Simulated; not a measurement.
# Y2Te2, r2SCAN: a self-consistent calculation at fixed positions

Program: an electronic-structure code (development build), plane waves with its own PAW datasets. The cell is strained, with displaced atoms. It was generated, and needn't be a real material.

## Input

Lengths are in Å, energies in eV and positions fractional. Keys for the starting density, mixing and convergence are left out.

```yaml
crystal:
  lattice:
    - [-6.234313, 3.276775, 3.029794]
    - [3.197656, -0.127983, 3.318777]
    - [3.028225, 3.057464, 0.041448]
  atoms:
    - { symbol: "Y", position: [0.002996, 0.954384, 0.027547] }
    - { symbol: "Y", position: [0.506102, 0.499629, 0.487536] }
    - { symbol: Te, position: [0.247704, 0.760711, 0.727723] }
    - { symbol: Te, position: [0.742954, 0.244137, 0.249016] }
kpoints:
  mp_grid: { grid: [3, 5, 5], shift: [0.0, 0.0, 0.5] }
magnetization:
  spin_polarized: false
scf:
  occupations: { method: fermi_dirac, width: 0.0169 }
  lower_state_search: "off"
hamiltonian:
  pseudopotentials: { kind: paw }
  xc: r2scan
basis:
  ecutwfc: 500
```

## Result

- Free energy: -21714.9089 eV per cell, -5428.7272 eV per atom (its zero depends on the PAW datasets)
- Energy extrapolated to zero smearing: -21714.9073 eV per cell
- Valence electrons: 54
- k-points at the start of the run: 38
- Spin: not polarised

Electrons near each atom are the smooth valence density's integral over a sphere (radii in Å: Y 1.40, Te 1.40). The spheres may overlap, only waves up to 11 Å⁻¹ are summed, and the values aren't ionic charges.

| Atom | Electrons |
|---|---|
| Y 1 | 8.79 |
| Y 2 | 8.78 |
| Te 3 | 14.27 |
| Te 4 | 14.26 |

Long-wave Fourier components of the smooth valence density, as its integral over the cell times exp(-iG·r), in electrons:

| h k l | d, Å | Re | Im |
|---|---|---|---|
| 1 0 0 | 7.251 | -0.43 | 0.17 |
| 0 1 0 | 3.978 | 0.92 | 1.94 |
| 1 -1 0 | 3.816 | -9.74 | -3.32 |
| 1 -1 -1 | 3.752 | 0.65 | -0.11 |
| 0 0 1 | 3.744 | -1.58 | -1.76 |
| 2 0 0 | 3.626 | -9.29 | -2.03 |
| 0 1 1 | 3.614 | -9.31 | -0.04 |
| 1 0 -1 | 3.551 | -9.23 | 1.18 |
| 1 1 0 | 3.232 | 31.0 | 1.59 |
| 1 0 1 | 3.140 | 30.2 | 1.15 |
| 2 -1 -1 | 3.108 | 29.9 | -1.66 |
| 2 -1 0 | 2.986 | -0.69 | -1.28 |
| 1 1 1 | 2.885 | -0.02 | 0.26 |
| 2 0 -1 | 2.825 | 1.75 | 1.39 |

This state isn't known to be the ground state.
